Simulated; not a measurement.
# O4CaGeLi2, PBE: a self-consistent calculation at fixed positions

Program: an electronic-structure code (development build), plane waves with its own PAW datasets. The cell is strained, with displaced atoms. It was generated, and needn't be a real material.

## Input

Lengths are in Å, energies in eV and positions fractional. Keys for the starting density, mixing and convergence are left out.

```yaml
crystal:
  lattice:
    - [-2.717219, 2.567474, 3.197778]
    - [2.79754, -2.658427, 3.331291]
    - [2.698253, 2.63946, -3.268678]
  atoms:
    - { symbol: O, position: [0.343563, 0.37231, 0.393899] }
    - { symbol: O, position: [0.642126, 0.094844, 0.028709] }
    - { symbol: O, position: [0.935791, 0.966683, 0.587306] }
    - { symbol: O, position: [0.120724, 0.718809, 0.095117] }
    - { symbol: Ca, position: [0.459997, 0.467181, 0.962201] }
    - { symbol: Ge, position: [0.035529, 0.974689, 0.021664] }
    - { symbol: Li, position: [0.727766, 0.205161, 0.471051] }
    - { symbol: Li, position: [0.23179, 0.721078, 0.455366] }
kpoints:
  mp_grid: { grid: [5, 4, 5], shift: [0.5, 0.5, 0.5] }
magnetization:
  spin_polarized: false
scf:
  occupations: { method: fermi_dirac }
  lower_state_search: "off"
hamiltonian:
  pseudopotentials: { kind: paw }
  xc: pbe
basis:
  ecutwfc: 420
```

## Result

- Free energy: -8796.3845 eV per cell, -1099.5481 eV per atom (its zero depends on the PAW datasets)
- Energy extrapolated to zero smearing: -8796.3845 eV per cell
- Valence electrons: 54
- k-points at the start of the run: 50
- Spin: not polarised

Electrons near each atom are the smooth valence density's integral over a sphere (radii in Å: O 0.95, Ca 1.40, Ge 1.40, Li 1.40). The spheres may overlap, only waves up to 11 Å⁻¹ are summed, and the values aren't ionic charges.

| Atom | Electrons |
|---|---|
| O 1 | 5.71 |
| O 2 | 5.60 |
| O 3 | 5.63 |
| O 4 | 5.96 |
| Ca 5 | 8.48 |
| Ge 6 | 14.62 |
| Li 7 | 3.75 |
| Li 8 | 4.35 |

Long-wave Fourier components of the smooth valence density, as the integral over the cell of the density times exp(-iG·r), in electrons:

| h k l | d, Å | Re | Im |
|---|---|---|---|
| 0 1 0 | 4.253 | 9.17 | -0.21 |
| 1 0 -1 | 4.155 | 7.35 | -1.10 |
| 0 1 -1 | 4.125 | 5.55 | 1.94 |
| 1 0 0 | 4.016 | 6.22 | -5.94 |
| 1 -1 0 | 3.791 | 13.3 | -2.70 |
| 0 0 1 | 3.766 | 13.7 | -5.18 |
| 1 1 -1 | 3.263 | 6.44 | 2.24 |
| 1 -1 -1 | 2.747 | 4.56 | -8.84 |
| 1 -1 1 | 2.603 | 1.51 | -2.32 |
| 0 2 -1 | 2.519 | 11.0 | -7.81 |
| 1 1 -2 | 2.471 | 15.4 | 13.6 |
| 1 1 0 | 2.462 | 20.0 | 15.9 |
| 2 0 -1 | 2.430 | 16.3 | -15.6 |
| 1 -2 0 | 2.308 | -2.00 | 0.99 |

This state isn't known to be the ground state.
